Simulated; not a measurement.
# Yb4Mg4Pd4, a composed functional: a self-consistent calculation at fixed positions

Program: an electronic-structure code (development build), plane waves with its own PAW datasets. The cell is strained, with displaced atoms. It was generated, and needn't be a real material.

## Input

Lengths are in Å, energies in eV and positions fractional. Keys for the starting density, mixing and convergence are left out.

```yaml
crystal:
  lattice:
    - [7.179208, 0.192417, 0.03567]
    - [0.111931, 4.290715, 0.151972]
    - [0.041593, 0.304624, 8.541725]
  atoms:
    - { symbol: Yb, position: [0.038247, 0.191801, 0.689508] }
    - { symbol: Yb, position: [0.449894, 0.731698, 0.158968] }
    - { symbol: Yb, position: [0.526546, 0.238381, 0.831914] }
    - { symbol: Yb, position: [0.973159, 0.762967, 0.328049] }
    - { symbol: Mg, position: [0.143139, 0.251546, 0.077887] }
    - { symbol: Mg, position: [0.348479, 0.753301, 0.556925] }
    - { symbol: Mg, position: [0.631797, 0.234839, 0.438033] }
    - { symbol: Mg, position: [0.861178, 0.731056, 0.93983] }
    - { symbol: Pd, position: [0.261019, 0.253379, 0.369871] }
    - { symbol: Pd, position: [0.250327, 0.754534, 0.86853] }
    - { symbol: Pd, position: [0.765909, 0.224236, 0.110676] }
    - { symbol: Pd, position: [0.741704, 0.771056, 0.630388] }
kpoints:
  mp_grid: { grid: [3, 4, 2], shift: [0.5, 0.0, 0.5] }
magnetization:
  spin_polarized: false
scf:
  occupations: { method: fermi_dirac }
  lower_state_search: standard
hamiltonian:
  pseudopotentials: { kind: paw }
  xc: { exchange: r2scan, correlation: pbe }
basis:
  ecutwfc: 500
```

## Result

- Free energy: -90867.2482 eV per cell, -7572.2707 eV per atom (its zero depends on the PAW datasets)
- Energy extrapolated to zero smearing: -90866.9757 eV per cell
- Valence electrons: 208
- k-points at the start of the run: 12
- Spin: not polarised

Electrons near each atom are the smooth valence density's integral over a sphere (radii in Å: Yb 1.40, Mg 1.40, Pd 1.40). The spheres may overlap, only waves up to 11 Å⁻¹ are summed, and the values aren't ionic charges.

| Atom | Electrons |
|---|---|
| Yb 1 | 22.02 |
| Yb 2 | 22.02 |
| Yb 3 | 22.02 |
| Yb 4 | 22.00 |
| Mg 5 | 9.08 |
| Mg 6 | 9.04 |
| Mg 7 | 9.00 |
| Mg 8 | 9.06 |
| Pd 9 | 17.39 |
| Pd 10 | 17.40 |
| Pd 11 | 17.35 |
| Pd 12 | 17.33 |

Long-wave Fourier components of the smooth valence density, as its integral over the cell times exp(-iG·r), in electrons:

| h k l | d, Å | Re | Im |
|---|---|---|---|
| 0 0 1 | 8.525 | 5.21 | 2.12 |
| 1 0 0 | 7.172 | 0.14 | -5.68 |
| 1 0 1 | 5.507 | -18.3 | -0.74 |
| 1 0 -1 | 5.469 | -12.5 | 2.08 |
| 0 1 0 | 4.278 | 12.0 | 1.18 |
| 0 0 2 | 4.263 | -20.9 | 1.09 |
| 0 1 1 | 3.937 | 8.47 | 5.51 |
| 1 1 0 | 3.762 | 8.95 | 5.06 |
| 0 1 -1 | 3.720 | -17.4 | -9.83 |
| 1 0 2 | 3.676 | 16.0 | 6.13 |
| 1 0 -2 | 3.653 | -29.5 | 5.70 |
| 1 -1 0 | 3.592 | 5.85 | 1.34 |
| 2 0 0 | 3.586 | 5.77 | 5.21 |
| 1 1 1 | 3.528 | 23.8 | -3.75 |

This state isn't known to be the ground state.
